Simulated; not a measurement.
# HfEu2F6, LDA +U: a self-consistent calculation at fixed positions

Program: an electronic-structure code (development build), plane waves with its own PAW datasets. The cell is a known structure type with other elements put in, at an estimated volume. It was generated, and needn't be a real material.

## Input

Lengths are in Å, energies in eV and positions fractional. Keys for the starting density, mixing and convergence are left out.

```yaml
crystal:
  lattice:
    - [2.77769764, 4.81110951, 0.0]
    - [-2.77769764, 4.81110951, 0.0]
    - [0.0, 0.0, 5.18699349]
  atoms:
    - { symbol: Hf, position: [0.0, 0.0, 0.0] }
    - { symbol: Eu, position: [0.3333, 0.3334, 0.5] }
    - { symbol: Eu, position: [0.6667, 0.6666, 0.5] }
    - { symbol: F, position: [0.0, 0.3278, 0.2554] }
    - { symbol: F, position: [0.6722, 0.0, 0.2554] }
    - { symbol: F, position: [0.3278, 0.6722, 0.2554] }
    - { symbol: F, position: [0.6722, 0.3278, 0.7446] }
    - { symbol: F, position: [0.3278, 0.0, 0.7446] }
    - { symbol: F, position: [0.0, 0.6722, 0.7446] }
  symmetry: { detect: false, time_reversal: true }
kpoints:
  mp_grid: { grid: [4, 4, 4], shift: [0.0, 0.0, 0.0] }
magnetization:
  spin_polarized: true
scf:
  occupations: { method: cold, width: 0.073 }
  lower_state_search: "off"
hamiltonian:
  pseudopotentials: { kind: paw }
  xc: lda
  hubbard:
    projectors: all-electron-ortho-atomic
    sites: [{ species: Eu, l: f, u_eff: 5.49 }]
basis:
  ecutwfc: 420
```

## Result

- Free energy: -37379.8397 eV per cell, -4153.3155 eV per atom (its zero depends on the PAW datasets)
- Energy extrapolated to zero smearing: -37379.8381 eV per cell
- Valence electrons: 102
- k-points at the start of the run: 36
- Spin: collinear
- Total spin moment of the cell: about 15.8 μB

Electrons near each atom are the smooth valence density's integral over a sphere (radii in Å: Hf 1.40, Eu 1.40, F 0.96). The spheres may overlap, only waves up to 11 Å⁻¹ are summed, and the values aren't ionic charges. The spin moments are the program's own, from other spheres that don't overlap.

| Atom | Electrons | Spin moment, μB |
|---|---|---|
| Hf 1 | 23.93 | 0.61 |
| Eu 2 | 15.22 | 6.62 |
| Eu 3 | 15.22 | 6.62 |
| F 4 | 6.73 | 0.02 |
| F 5 | 6.73 | 0.02 |
| F 6 | 6.73 | 0.02 |
| F 7 | 6.73 | 0.02 |
| F 8 | 6.73 | 0.02 |
| F 9 | 6.73 | 0.02 |

Long-wave Fourier components of the smooth valence density, as its integral over the cell times exp(-iG·r), in electrons:

| h k l | d, Å | Re | Im |
|---|---|---|---|
| 0 0 1 | 5.187 | -6.46 | 0.00 |
| 0 1 0 | 4.811 | 9.14 | 0.00 |
| 1 0 0 | 4.811 | 9.15 | 0.00 |
| 1 1 0 | 4.811 | 9.15 | 0.00 |
| 0 1 1 | 3.527 | 30.2 | 0.00 |
| 0 1 -1 | 3.527 | 30.2 | 0.00 |
| 1 0 1 | 3.527 | 30.2 | 0.00 |
| 1 0 -1 | 3.527 | 30.2 | 0.00 |
| 1 1 1 | 3.527 | 30.2 | 0.00 |
| 1 1 -1 | 3.527 | 30.2 | 0.00 |
| 1 -1 0 | 2.778 | 19.2 | 0.00 |
| 1 2 0 | 2.778 | 19.2 | 0.00 |
| 2 1 0 | 2.778 | 19.2 | 0.00 |
| 0 0 2 | 2.594 | 3.02 | 0.00 |

This state isn't known to be the ground state.
